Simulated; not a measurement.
# LuTl3, LDA: a self-consistent calculation at fixed positions

Program: an electronic-structure code (development build), plane waves with its own PAW datasets. The cell is strained, with displaced atoms. It was generated, and needn't be a real material.

## Input

Lengths are in Å, energies in eV and positions fractional. Keys for the starting density, mixing and convergence are left out.

```yaml
crystal:
  lattice:
    - [4.612954, -0.042565, -0.029207]
    - [-0.042565, 4.608304, 0.003353]
    - [-0.029207, 0.003353, 4.63837]
  atoms:
    - { symbol: Lu, position: [0.007713, 0.945973, 0.985295] }
    - { symbol: Tl, position: [0.985964, 0.469252, 0.566231] }
    - { symbol: Tl, position: [0.507016, 0.023631, 0.494573] }
    - { symbol: Tl, position: [0.543555, 0.597174, 0.975913] }
kpoints:
  mp_grid: { grid: [4, 4, 4], shift: [0.5, 0.5, 0.5] }
magnetization:
  spin_polarized: false
scf:
  occupations: { method: cold, width: 0.1129 }
  lower_state_search: "off"
hamiltonian:
  pseudopotentials: { kind: paw }
  xc: lda
basis:
  ecutwfc: 420
```

## Result

- Free energy: -47932.5615 eV per cell, -11983.1404 eV per atom (its zero depends on the PAW datasets)
- Energy extrapolated to zero smearing: -47932.5637 eV per cell
- Valence electrons: 64
- k-points at the start of the run: 32
- Spin: not polarised

Electrons near each atom are the smooth valence density's integral over a sphere (radii in Å: Lu 1.40, Tl 1.40). The spheres may overlap, only waves up to 11 Å⁻¹ are summed, and the values aren't ionic charges.

| Atom | Electrons |
|---|---|
| Lu 1 | 22.98 |
| Tl 2 | 11.44 |
| Tl 3 | 11.41 |
| Tl 4 | 11.52 |

Long-wave Fourier components of the smooth valence density, as its integral over the cell times exp(-iG·r), in electrons:

| h k l | d, Å | Re | Im |
|---|---|---|---|
| 0 0 1 | 4.638 | 11.7 | 6.98 |
| 1 0 0 | 4.612 | 11.4 | 2.89 |
| 0 1 0 | 4.608 | 11.7 | 9.21 |
| 1 0 -1 | 3.291 | 11.8 | -3.68 |
| 1 -1 0 | 3.290 | 8.72 | -4.35 |
| 0 1 1 | 3.271 | 9.37 | 10.2 |
| 0 1 -1 | 3.267 | 10.7 | 15.3 |
| 1 0 1 | 3.250 | 10.8 | 4.11 |
| 1 1 0 | 3.230 | 7.26 | -1.23 |
| 1 -1 -1 | 2.696 | 32.0 | -4.02 |
| 1 -1 1 | 2.671 | 31.7 | -3.99 |
| 1 1 -1 | 2.660 | 28.9 | 0.50 |
| 1 1 1 | 2.641 | 30.7 | 0.25 |
| 0 0 2 | 2.319 | 26.9 | 0.85 |

This state isn't known to be the ground state.
